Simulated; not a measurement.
# B18As18, PBE: a self-consistent calculation at fixed positions

Program: an electronic-structure code (development build), plane waves with its own PAW datasets. The cell is a slab in vacuum. It was generated, and needn't be a real material.

## Input

Lengths are in Å, energies in eV and positions fractional. Keys for the starting density, mixing and convergence are left out.

```yaml
crystal:
  lattice:
    - [3.464603, 0.0, 0.0]
    - [-1.709495, 2.999136, 0.0]
    - [0.0, 0.0, 65.25885172]
  atoms:
    - { symbol: B, position: [0.839773, 0.173265, 0.13025053] }
    - { symbol: B, position: [0.506005, 0.391354, 0.17006345] }
    - { symbol: B, position: [0.153462, 0.796971, 0.21469035] }
    - { symbol: B, position: [0.896811, 0.110563, 0.25977762] }
    - { symbol: B, position: [0.543842, 0.491639, 0.2994255] }
    - { symbol: B, position: [0.165263, 0.719051, 0.34102774] }
    - { symbol: B, position: [0.898048, 0.068286, 0.38982298] }
    - { symbol: B, position: [0.557536, 0.462178, 0.43223205] }
    - { symbol: B, position: [0.228961, 0.834331, 0.47259894] }
    - { symbol: B, position: [0.783697, 0.04195, 0.51686586] }
    - { symbol: B, position: [0.454607, 0.400404, 0.55904042] }
    - { symbol: B, position: [0.107805, 0.718531, 0.6032668] }
    - { symbol: B, position: [0.770524, 0.016119, 0.64515568] }
    - { symbol: B, position: [0.447058, 0.378937, 0.68638635] }
    - { symbol: B, position: [0.105004, 0.809494, 0.72964376] }
    - { symbol: B, position: [0.810612, 0.019626, 0.77422337] }
    - { symbol: B, position: [0.496753, 0.385986, 0.82086158] }
    - { symbol: B, position: [0.188143, 0.751044, 0.86192722] }
    - { symbol: As, position: [0.647491, 0.501285, 0.13632303] }
    - { symbol: As, position: [0.15316, 0.751604, 0.18006686] }
    - { symbol: As, position: [0.932009, 0.189212, 0.22537321] }
    - { symbol: As, position: [0.502467, 0.419998, 0.26736053] }
    - { symbol: As, position: [0.238907, 0.791492, 0.31129448] }
    - { symbol: As, position: [0.829163, 0.147374, 0.3536553] }
    - { symbol: As, position: [0.464632, 0.363125, 0.40124029] }
    - { symbol: As, position: [0.170599, 0.824272, 0.44050502] }
    - { symbol: As, position: [0.89379, 0.111421, 0.47661672] }
    - { symbol: As, position: [0.510925, 0.448084, 0.52480876] }
    - { symbol: As, position: [0.088714, 0.693497, 0.5676116] }
    - { symbol: As, position: [0.844089, 0.022611, 0.61173279] }
    - { symbol: As, position: [0.39431, 0.326446, 0.65639347] }
    - { symbol: As, position: [0.127437, 0.749891, 0.69992401] }
    - { symbol: As, position: [0.767672, 0.085785, 0.74551024] }
    - { symbol: As, position: [0.468947, 0.358733, 0.7849458] }
    - { symbol: As, position: [0.142008, 0.698664, 0.82833157] }
    - { symbol: As, position: [0.797917, 0.078138, 0.86974947] }
kpoints:
  mp_grid: { grid: [6, 6, 1], shift: [0.5, 0.5, 0.0] }
magnetization:
  spin_polarized: false
scf:
  occupations: { method: fermi_dirac }
  lower_state_search: "off"
hamiltonian:
  pseudopotentials: { kind: paw }
  xc: pbe
efield:
  axis: 3
  dipole_correction: true
basis:
  ecutwfc: 420
```

## Result

- Free energy: -90202.4923 eV per cell, -2505.6248 eV per atom (its zero depends on the PAW datasets)
- Energy extrapolated to zero smearing: -90202.3985 eV per cell
- Valence electrons: 324
- k-points at the start of the run: 18
- Spin: not polarised

Electrons near each atom are the smooth valence density's integral over a sphere (radii in Å: B 1.15, As 1.40). The spheres may overlap, only waves up to 11 Å⁻¹ are summed, and the values aren't ionic charges.

| Atom | Electrons |
|---|---|
| B 1 | 3.30 |
| B 2 | 2.84 |
| B 3 | 2.88 |
| B 4 | 2.98 |
| B 5 | 2.90 |
| B 6 | 3.02 |
| B 7 | 2.81 |
| B 8 | 3.11 |
| B 9 | 3.17 |
| B 10 | 2.89 |
| B 11 | 2.92 |
| B 12 | 3.02 |
| B 13 | 2.84 |
| B 14 | 2.90 |
| B 15 | 2.81 |
| B 16 | 3.09 |
| B 17 | 2.90 |
| B 18 | 2.97 |
| As 19 | 14.71 |
| As 20 | 14.38 |
| As 21 | 14.43 |
| As 22 | 14.58 |
| As 23 | 14.54 |
| As 24 | 14.28 |
| As 25 | 14.53 |
| As 26 | 14.62 |
| As 27 | 14.52 |
| As 28 | 14.51 |
| As 29 | 14.42 |
| As 30 | 14.56 |
| As 31 | 14.54 |
| As 32 | 14.44 |
| As 33 | 14.42 |
| As 34 | 14.32 |
| As 35 | 14.47 |
| As 36 | 14.38 |

Long-wave Fourier components of the smooth valence density, as its integral over the cell times exp(-iG·r), in electrons:

| h k l | d, Å | Re | Im |
|---|---|---|---|
| 0 0 1 | 65.259 | -85.9 | 1.38 |
| 0 0 2 | 32.629 | -64.7 | 4.65 |
| 0 0 3 | 21.753 | -40.9 | -1.33 |
| 0 0 4 | 16.315 | -9.95 | 1.91 |
| 0 0 5 | 13.052 | 10.3 | -5.37 |
| 0 0 6 | 10.877 | 17.2 | 4.69 |
| 0 0 7 | 9.323 | 26.0 | -4.85 |
| 0 0 8 | 8.157 | 6.59 | -1.33 |
| 0 0 9 | 7.251 | 7.59 | 1.60 |
| 0 0 10 | 6.526 | -19.9 | 0.83 |
| 0 0 11 | 5.933 | -16.0 | 3.83 |
| 0 0 12 | 5.438 | -10.6 | -1.91 |
| 0 0 13 | 5.020 | 3.56 | -0.78 |
| 0 0 14 | 4.661 | -1.73 | 5.22 |

This state isn't known to be the ground state.
